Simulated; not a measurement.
# Sb4Co2Pr2, PBE +U: a self-consistent calculation at fixed positions

Program: an electronic-structure code (development build), plane waves with its own PAW datasets. The cell is a known structure type with other elements put in, at an estimated volume. It was generated, and needn't be a real material.

## Input

Lengths are in Å, energies in eV and positions fractional. Keys for the starting density, mixing and convergence are left out.

```yaml
crystal:
  lattice:
    - [4.32991404, 0.0, 0.0]
    - [0.0, 4.32991404, 0.0]
    - [0.0, 0.0, 10.22139547]
  atoms:
    - { symbol: Sb, position: [0.25, 0.25, 0.6565] }
    - { symbol: Sb, position: [0.75, 0.75, 0.3435] }
    - { symbol: Co, position: [0.75, 0.25, 0.0] }
    - { symbol: Co, position: [0.25, 0.75, 0.0] }
    - { symbol: Pr, position: [0.25, 0.25, 0.2503] }
    - { symbol: Pr, position: [0.75, 0.75, 0.7497] }
    - { symbol: Sb, position: [0.75, 0.25, 0.5] }
    - { symbol: Sb, position: [0.25, 0.75, 0.5] }
kpoints:
  mp_grid: { grid: [4, 4, 2], shift: [0.5, 0.5, 0.0] }
magnetization:
  spin_polarized: true
scf:
  occupations: { method: fermi_dirac }
hamiltonian:
  pseudopotentials: { kind: paw }
  xc: pbe
  hubbard:
    projectors: all-electron-ortho-atomic
    sites: [{ species: Pr, l: f, u_eff: 6.79 }]
basis:
  ecutwfc: 420
```

## Result

- Free energy: -50049.8984 eV per cell, -6256.2373 eV per atom (its zero depends on the PAW datasets)
- Energy extrapolated to zero smearing: -50049.7042 eV per cell
- Valence electrons: 120
- k-points at the start of the run: 16 (the crystal's symmetry wasn't imposed)
- Spin: collinear
- Total spin moment of the cell: about 0.8 μB

Electrons near each atom are the smooth valence density's integral over a sphere (radii in Å: Sb 1.40, Co 1.39, Pr 1.40). The spheres may overlap, only waves up to 11 Å⁻¹ are summed, and the values aren't ionic charges. The spin moments are the program's own, from other spheres that don't overlap.

| Atom | Electrons | Spin moment, μB |
|---|---|---|
| Sb 1 | 13.49 | 0.00 |
| Sb 2 | 13.49 | 0.00 |
| Co 3 | 15.91 | -1.95 |
| Co 4 | 15.91 | -1.95 |
| Pr 5 | 10.44 | 2.10 |
| Pr 6 | 10.44 | 2.10 |
| Sb 7 | 13.56 | -0.01 |
| Sb 8 | 13.56 | -0.01 |

Long-wave Fourier components of the smooth valence density, as its integral over the cell times exp(-iG·r), in electrons:

| h k l | d, Å | Re | Im |
|---|---|---|---|
| 0 0 1 | 10.221 | -11.1 | 0.00 |
| 0 0 2 | 5.111 | 26.5 | 0.00 |
| 0 1 1 | 3.987 | 2.61 | 0.00 |
| 0 1 -1 | 3.987 | -2.61 | 0.00 |
| 1 0 1 | 3.987 | 2.60 | 0.00 |
| 1 0 -1 | 3.987 | -2.61 | 0.00 |
| 0 0 3 | 3.407 | 26.4 | 0.00 |
| 0 1 2 | 3.304 | -17.5 | 0.00 |
| 0 1 -2 | 3.304 | 17.5 | 0.00 |
| 1 0 2 | 3.304 | -17.5 | 0.00 |
| 1 0 -2 | 3.304 | 17.5 | 0.00 |
| 1 1 0 | 3.062 | 13.9 | 0.00 |
| 1 -1 0 | 3.062 | -13.9 | 0.00 |
| 1 1 1 | 2.933 | 17.0 | 0.00 |

This state isn't known to be the ground state. An open f shell has many self-consistent states, and a run often ends in a higher one.
